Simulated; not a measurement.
# Ta2Li2O4H8, PBE: a self-consistent calculation at fixed positions

Program: an electronic-structure code (development build), plane waves with its own PAW datasets. The cell is a known structure type with other elements put in, then strained and with its atoms displaced. It was generated, and needn't be a real material.

## Input

Lengths are in Å, energies in eV and positions fractional. Keys for the starting density, mixing and convergence are left out.

```yaml
crystal:
  lattice:
    - [5.145953, -0.066144, -0.076132]
    - [2.496341, 5.347691, -0.024195]
    - [0.744632, 2.511137, 5.525968]
  atoms:
    - { symbol: Ta, position: [0.263208, 0.115147, 0.249066] }
    - { symbol: Ta, position: [0.738062, 0.886659, 0.74803] }
    - { symbol: Li, position: [0.321728, 0.378101, 0.445718] }
    - { symbol: Li, position: [0.696205, 0.633652, 0.517595] }
    - { symbol: O, position: [0.988919, 0.722928, 0.282623] }
    - { symbol: O, position: [0.019575, 0.286993, 0.692291] }
    - { symbol: O, position: [0.611275, 0.463286, 0.308344] }
    - { symbol: O, position: [0.3609, 0.52331, 0.696141] }
    - { symbol: H, position: [0.971679, 0.87057, 0.30565] }
    - { symbol: H, position: [0.029272, 0.166329, 0.667602] }
    - { symbol: H, position: [0.828733, 0.387509, 0.302925] }
    - { symbol: H, position: [0.175421, 0.662504, 0.68705] }
    - { symbol: H, position: [0.550153, 0.606739, 0.122605] }
    - { symbol: H, position: [0.421643, 0.379673, 0.85756] }
    - { symbol: H, position: [0.986967, 0.755586, 0.124495] }
    - { symbol: H, position: [0.056576, 0.231335, 0.866621] }
kpoints:
  mp_grid: { grid: [4, 4, 3], shift: [0.5, 0.5, 0.0] }
magnetization:
  spin_polarized: false
scf:
  occupations: { method: fermi_dirac }
  lower_state_search: "off"
hamiltonian:
  pseudopotentials: { kind: paw }
  xc: pbe
basis:
  ecutwfc: 420
```

## Result

- Free energy: -22656.2338 eV per cell, -1416.0146 eV per atom (its zero depends on the PAW datasets)
- Energy extrapolated to zero smearing: -22656.0519 eV per cell
- Valence electrons: 64
- k-points at the start of the run: 24
- Spin: not polarised

Electrons near each atom are the smooth valence density's integral over a sphere (radii in Å: Ta 1.40, Li 1.40, O 0.95, H 0.66). The spheres may overlap, only waves up to 11 Å⁻¹ are summed, and the values aren't ionic charges.

| Atom | Electrons |
|---|---|
| Ta 1 | 10.91 |
| Ta 2 | 10.88 |
| Li 3 | 4.00 |
| Li 4 | 3.53 |
| O 5 | 6.14 |
| O 6 | 6.20 |
| O 7 | 5.90 |
| O 8 | 6.02 |
| H 9 | 1.24 |
| H 10 | 1.76 |
| H 11 | 0.95 |
| H 12 | 1.11 |
| H 13 | 0.82 |
| H 14 | 1.06 |
| H 15 | 1.24 |
| H 16 | 1.01 |

Long-wave Fourier components of the smooth valence density, as its integral over the cell times exp(-iG·r), in electrons:

| h k l | d, Å | Re | Im |
|---|---|---|---|
| 0 0 1 | 5.530 | -10.9 | -0.72 |
| 0 1 0 | 4.891 | -2.46 | -0.35 |
| 0 1 1 | 4.783 | 3.15 | 0.83 |
| 1 0 0 | 4.675 | 1.97 | -1.19 |
| 1 1 0 | 4.389 | -7.87 | 1.48 |
| 1 1 1 | 4.072 | -7.56 | -0.68 |
| 1 0 -1 | 3.728 | 8.09 | -0.63 |
| 1 0 1 | 3.431 | -6.12 | 0.34 |
| 0 1 -1 | 3.082 | 6.73 | 0.59 |
| 1 1 -1 | 3.031 | 4.47 | 1.17 |
| 0 1 2 | 3.001 | -4.29 | -0.54 |
| 1 -1 -1 | 2.903 | 22.1 | -0.11 |
| 1 2 1 | 2.895 | 1.57 | 0.85 |
| 1 -1 0 | 2.849 | 15.6 | 0.17 |

This state isn't known to be the ground state.
